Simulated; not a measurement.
# Zr2MoFeO6, a composed functional +U: a self-consistent calculation at fixed positions

Program: an electronic-structure code (development build), plane waves with its own PAW datasets. The cell is a slab in vacuum. It was generated, and needn't be a real material.

## Input

Lengths are in Å, energies in eV and positions fractional. Keys for the starting density, mixing and convergence are left out.

```yaml
crystal:
  lattice:
    - [5.182694, 0.0, 0.0]
    - [2.517338, 4.353275, 0.0]
    - [0.0, 0.0, 16.657041]
  atoms:
    - { symbol: Zr, position: [0.702061, 0.715559, 0.029675], spin: 0.0 }
    - { symbol: Zr, position: [0.058151, 0.015637, 0.150463], spin: 0.0 }
    - { symbol: Mo, position: [0.369994, 0.374415, 0.090559], spin: 2.0 }
    - { symbol: Fe, position: [0.719134, 0.671974, 0.215311], spin: 4.0 }
    - { symbol: O, position: [0.730637, 0.177399, 0.031064], spin: 0.0 }
    - { symbol: O, position: [0.036654, 0.535259, 0.159883], spin: 0.0 }
    - { symbol: O, position: [0.212546, 0.19386, 0.034752], spin: 0.0 }
    - { symbol: O, position: [0.560585, 0.010363, 0.161701], spin: 0.0 }
    - { symbol: O, position: [0.544322, 0.520943, 0.162798], spin: 0.0 }
    - { symbol: O, position: [0.194115, 0.704971, 0.033115], spin: 0.0 }
kpoints:
  mp_grid: { grid: [4, 4, 1], shift: [0.5, 0.5, 0.0] }
magnetization:
  spin_polarized: true
scf:
  occupations: { method: cold, width: 0.1 }
hamiltonian:
  pseudopotentials: { kind: paw }
  xc: { exchange: r2scan, correlation: pbe }
  hubbard:
    projectors: all-electron-ortho-atomic
    sites: [{ species: Fe, l: d, u_eff: 3.9 }]
basis:
  ecutwfc: 500
```

## Result

- Free energy: -21248.5277 eV per cell, -2124.8528 eV per atom (its zero depends on the PAW datasets)
- Energy extrapolated to zero smearing: -21248.5276 eV per cell
- Valence electrons: 90
- k-points at the start of the run: 8
- Spin: collinear
- Total spin moment of the cell: about 0.0 μB

Electrons near each atom are the smooth valence density's integral over a sphere (radii in Å: Zr 1.40, Mo 1.40, Fe 1.40, O 0.95). The spheres may overlap, only waves up to 11 Å⁻¹ are summed, and the values aren't ionic charges. The spin moments are the program's own, from other spheres that don't overlap.

| Atom | Electrons | Spin moment, μB |
|---|---|---|
| Zr 1 | 9.77 | -0.78 |
| Zr 2 | 9.75 | -0.55 |
| Mo 3 | 14.98 | -0.36 |
| Fe 4 | 17.47 | 2.82 |
| O 5 | 5.75 | 0.02 |
| O 6 | 5.97 | 0.04 |
| O 7 | 5.86 | 0.01 |
| O 8 | 5.91 | 0.06 |
| O 9 | 5.98 | 0.03 |
| O 10 | 5.88 | 0.02 |

Eigenvalues of the Hubbard occupation matrices (spin up; spin down):

- Fe 4 3d: 0.95 0.96 0.98 0.99 0.99; 0.08 0.09 0.19 0.21 0.94

Long-wave Fourier components of the smooth valence density, as its integral over the cell times exp(-iG·r), in electrons:

| h k l | d, Å | Re | Im |
|---|---|---|---|
| 0 0 1 | 16.657 | 60.0 | -53.2 |
| 0 0 2 | 8.329 | 6.49 | -54.6 |
| 0 0 3 | 5.552 | -14.0 | -19.1 |
| 1 0 0 | 4.487 | -6.75 | 7.79 |
| 1 1 0 | 4.420 | -10.7 | -0.29 |
| 0 1 0 | 4.353 | -9.37 | 8.30 |
| 1 0 1 | 4.332 | 4.24 | 3.08 |
| 1 0 -1 | 4.332 | -13.0 | -5.35 |
| 1 1 1 | 4.272 | -7.13 | 13.9 |
| 1 1 -1 | 4.272 | 0.41 | -3.79 |
| 0 1 1 | 4.212 | 4.37 | 7.44 |
| 0 1 -1 | 4.212 | -12.9 | -7.59 |
| 0 0 4 | 4.164 | 2.75 | 2.66 |
| 1 0 2 | 3.950 | -1.32 | -7.66 |

This state isn't known to be the ground state.
